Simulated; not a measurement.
# Gd2Pb6, r2SCAN +U: a self-consistent calculation at fixed positions

Program: an electronic-structure code (development build), plane waves with its own PAW datasets. The cell matches entry 1523856 of the Crystallography Open Database, at 0.997 times its volume per atom.

## Input

Lengths are in Å, energies in eV and positions fractional. Keys for the starting density, mixing and convergence are left out.

```yaml
crystal:
  lattice:
    - [4.82315864, 4.82315864, 0.0]
    - [0.0, 4.82315864, 4.82315864]
    - [4.82315864, 0.0, 4.82315864]
  atoms:
    - { symbol: Gd, position: [0.0, 0.0, 0.0] }
    - { symbol: Gd, position: [0.5, 0.5, 0.5] }
    - { symbol: Pb, position: [0.0, 0.5, 0.0] }
    - { symbol: Pb, position: [0.5, 0.0, 0.5] }
    - { symbol: Pb, position: [0.0, 0.0, 0.5] }
    - { symbol: Pb, position: [0.5, 0.5, 0.0] }
    - { symbol: Pb, position: [0.0, 0.5, 0.5] }
    - { symbol: Pb, position: [0.5, 0.0, 0.0] }
kpoints:
  mp_grid: { grid: [3, 3, 3], shift: [0.0, 0.0, 0.0] }
magnetization:
  spin_polarized: true
scf:
  occupations: { method: fermi_dirac, width: 0.0186 }
hamiltonian:
  pseudopotentials: { kind: paw }
  xc: r2scan
  hubbard: { projectors: atomic, sites: [{ species: Gd, l: f, u_eff: 4.45 }] }
basis:
  ecutwfc: 500
```

## Result

- Free energy: -90220.5743 eV per cell, -11277.5718 eV per atom (its zero depends on the PAW datasets)
- Energy extrapolated to zero smearing: -90220.5689 eV per cell
- Valence electrons: 120
- k-points at the start of the run: 14 (the crystal's symmetry wasn't imposed)
- Spin: collinear
- Total spin moment of the cell: about 0.1 μB

Electrons near each atom are the smooth valence density's integral over a sphere (radii in Å: Gd 1.40, Pb 1.40). The spheres may overlap, only waves up to 11 Å⁻¹ are summed, and the values aren't ionic charges. The spin moments are the program's own, from other spheres that don't overlap.

| Atom | Electrons | Spin moment, μB |
|---|---|---|
| Gd 1 | 15.62 | -7.20 |
| Gd 2 | 15.62 | 7.22 |
| Pb 3 | 12.08 | 0.01 |
| Pb 4 | 12.08 | 0.01 |
| Pb 5 | 12.08 | 0.01 |
| Pb 6 | 12.08 | 0.01 |
| Pb 7 | 12.08 | 0.01 |
| Pb 8 | 12.08 | 0.01 |

Long-wave Fourier components of the smooth valence density, as its integral over the cell times exp(-iG·r), in electrons:

| h k l | d, Å | Re | Im |
|---|---|---|---|
| 0 1 1 | 4.823 | 6.53 | 0.00 |
| 1 0 1 | 4.823 | 6.53 | 0.00 |
| 1 1 0 | 4.823 | 6.53 | 0.00 |
| 0 1 -1 | 3.410 | 5.77 | 0.00 |
| 1 0 -1 | 3.410 | 5.77 | 0.00 |
| 1 1 2 | 3.410 | 5.77 | 0.00 |
| 1 2 1 | 3.410 | 5.77 | 0.00 |
| 1 -1 0 | 3.410 | 5.77 | 0.00 |
| 2 1 1 | 3.410 | 5.77 | 0.00 |
| 0 0 2 | 2.785 | 60.6 | 0.00 |
| 0 2 0 | 2.785 | 60.6 | 0.00 |
| 2 0 0 | 2.785 | 60.6 | 0.00 |
| 2 2 2 | 2.785 | 60.6 | 0.00 |
| 0 2 2 | 2.412 | 50.8 | 0.00 |

This state isn't known to be the ground state.
